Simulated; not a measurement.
# Y2Co4, a composed functional: a self-consistent calculation at fixed positions

Program: an electronic-structure code (development build), plane waves with its own PAW datasets. The cell is a known structure type with other elements put in, at an estimated volume. It was generated, and needn't be a real material.

## Input

Lengths are in Å, energies in eV and positions fractional. Keys for the starting density, mixing and convergence are left out.

```yaml
crystal:
  lattice:
    - [0.0, 3.668019, 3.668019]
    - [3.668019, 0.0, 3.668019]
    - [3.668019, 3.668019, 0.0]
  atoms:
    - { symbol: "Y", position: [0.0, 0.0, 0.0] }
    - { symbol: "Y", position: [0.25, 0.25, 0.25] }
    - { symbol: Co, position: [0.625, 0.625, 0.625] }
    - { symbol: Co, position: [0.125, 0.625, 0.625] }
    - { symbol: Co, position: [0.625, 0.625, 0.125] }
    - { symbol: Co, position: [0.625, 0.125, 0.625] }
kpoints:
  mp_grid: { grid: [4, 4, 4], shift: [0.0, 0.0, 0.0] }
magnetization:
  spin_polarized: false
scf:
  occupations: { method: fermi_dirac, width: 0.1158 }
  lower_state_search: "off"
hamiltonian:
  pseudopotentials: { kind: paw }
  xc: { exchange: b88, correlation: lda }
basis:
  ecutwfc: 420
```

## Result

- Free energy: -28465.4241 eV per cell, -4744.2374 eV per atom (its zero depends on the PAW datasets)
- Energy extrapolated to zero smearing: -28465.2128 eV per cell
- Valence electrons: 90
- k-points at the start of the run: 8
- Spin: not polarised

Electrons near each atom are the smooth valence density's integral over a sphere (radii in Å: Y 1.40, Co 1.39). The spheres may overlap, only waves up to 11 Å⁻¹ are summed, and the values aren't ionic charges.

| Atom | Electrons |
|---|---|
| Y 1 | 9.05 |
| Y 2 | 9.05 |
| Co 3 | 16.66 |
| Co 4 | 16.66 |
| Co 5 | 16.66 |
| Co 6 | 16.66 |

Long-wave Fourier components of the smooth valence density, as its integral over the cell times exp(-iG·r), in electrons:

| h k l | d, Å | Re | Im |
|---|---|---|---|
| 1 1 1 | 4.236 | -13.3 | -13.3 |
| 0 0 1 | 4.236 | -13.3 | 13.3 |
| 0 1 0 | 4.236 | -13.3 | 13.3 |
| 1 0 0 | 4.236 | -13.3 | 13.3 |
| 1 1 2 | 2.594 | 8.69 | 0.00 |
| 1 2 1 | 2.594 | 8.69 | 0.00 |
| 1 -1 0 | 2.594 | 8.69 | 0.00 |
| 2 1 1 | 2.594 | 8.69 | 0.00 |
| 0 1 -1 | 2.594 | 8.69 | 0.00 |
| 1 0 -1 | 2.594 | 8.69 | 0.00 |
| 1 2 2 | 2.212 | 18.2 | -18.2 |
| 2 1 2 | 2.212 | 18.2 | -18.2 |
| 0 2 1 | 2.212 | 18.2 | 18.2 |
| 1 2 0 | 2.212 | 18.2 | 18.2 |

This state isn't known to be the ground state.
